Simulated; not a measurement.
# Ag2S2, a composed functional: a self-consistent calculation at fixed positions

Program: an electronic-structure code (development build), plane waves with its own PAW datasets. The cell is a known structure type with other elements put in, at an estimated volume. It was generated, and needn't be a real material.

## Input

Lengths are in Å, energies in eV and positions fractional. Keys for the starting density, mixing and convergence are left out.

```yaml
crystal:
  lattice:
    - [2.019567, 3.497993, 0.0]
    - [-2.019567, 3.497993, 0.0]
    - [0.0, 0.0, 6.591913]
  atoms:
    - { symbol: Ag, position: [0.66667, 0.66666, 0.0] }
    - { symbol: Ag, position: [0.33334, 0.33333, 0.5] }
    - { symbol: S, position: [0.66667, 0.66666, 0.375] }
    - { symbol: S, position: [0.33334, 0.33333, 0.875] }
kpoints:
  mp_grid: { grid: [5, 5, 3], shift: [0.0, 0.0, 0.0] }
magnetization:
  spin_polarized: false
scf:
  occupations: { method: methfessel_paxton, width: 0.2512 }
  lower_state_search: "off"
hamiltonian:
  pseudopotentials: { kind: paw }
  xc: { exchange: { pbe: 0.84, b88: 0.16 }, correlation: lyp }
basis:
  ecutwfc: 420
```

## Result

- Free energy: -16987.8854 eV per cell, -4246.9714 eV per atom (its zero depends on the PAW datasets)
- Energy extrapolated to zero smearing: -16987.8822 eV per cell
- Valence electrons: 50
- k-points at the start of the run: 10
- Spin: not polarised

Electrons near each atom are the smooth valence density's integral over a sphere (radii in Å: Ag 1.40, S 1.32). The spheres may overlap, only waves up to 11 Å⁻¹ are summed, and the values aren't ionic charges.

| Atom | Electrons |
|---|---|
| Ag 1 | 18.10 |
| Ag 2 | 18.10 |
| S 3 | 5.30 |
| S 4 | 5.30 |

Long-wave Fourier components of the smooth valence density, as its integral over the cell times exp(-iG·r), in electrons:

| h k l | d, Å | Re | Im |
|---|---|---|---|
| 0 1 0 | 3.498 | -17.1 | 0.00 |
| 1 1 0 | 3.498 | -17.1 | 0.00 |
| 1 0 0 | 3.498 | -17.1 | 0.00 |
| 0 0 2 | 3.296 | 26.8 | 6.01 |
| 0 1 1 | 3.090 | 3.34 | 18.9 |
| 0 1 -1 | 3.090 | -3.34 | 18.9 |
| 1 0 1 | 3.090 | 3.34 | 18.9 |
| 1 0 -1 | 3.090 | -3.34 | 18.9 |
| 1 1 1 | 3.090 | -3.34 | -18.9 |
| 1 1 -1 | 3.090 | 3.34 | -18.9 |
| 0 1 2 | 2.399 | -10.4 | -1.56 |
| 0 1 -2 | 2.399 | -10.4 | 1.56 |
| 1 0 2 | 2.399 | -10.4 | -1.56 |
| 1 0 -2 | 2.399 | -10.4 | 1.56 |

This state isn't known to be the ground state.
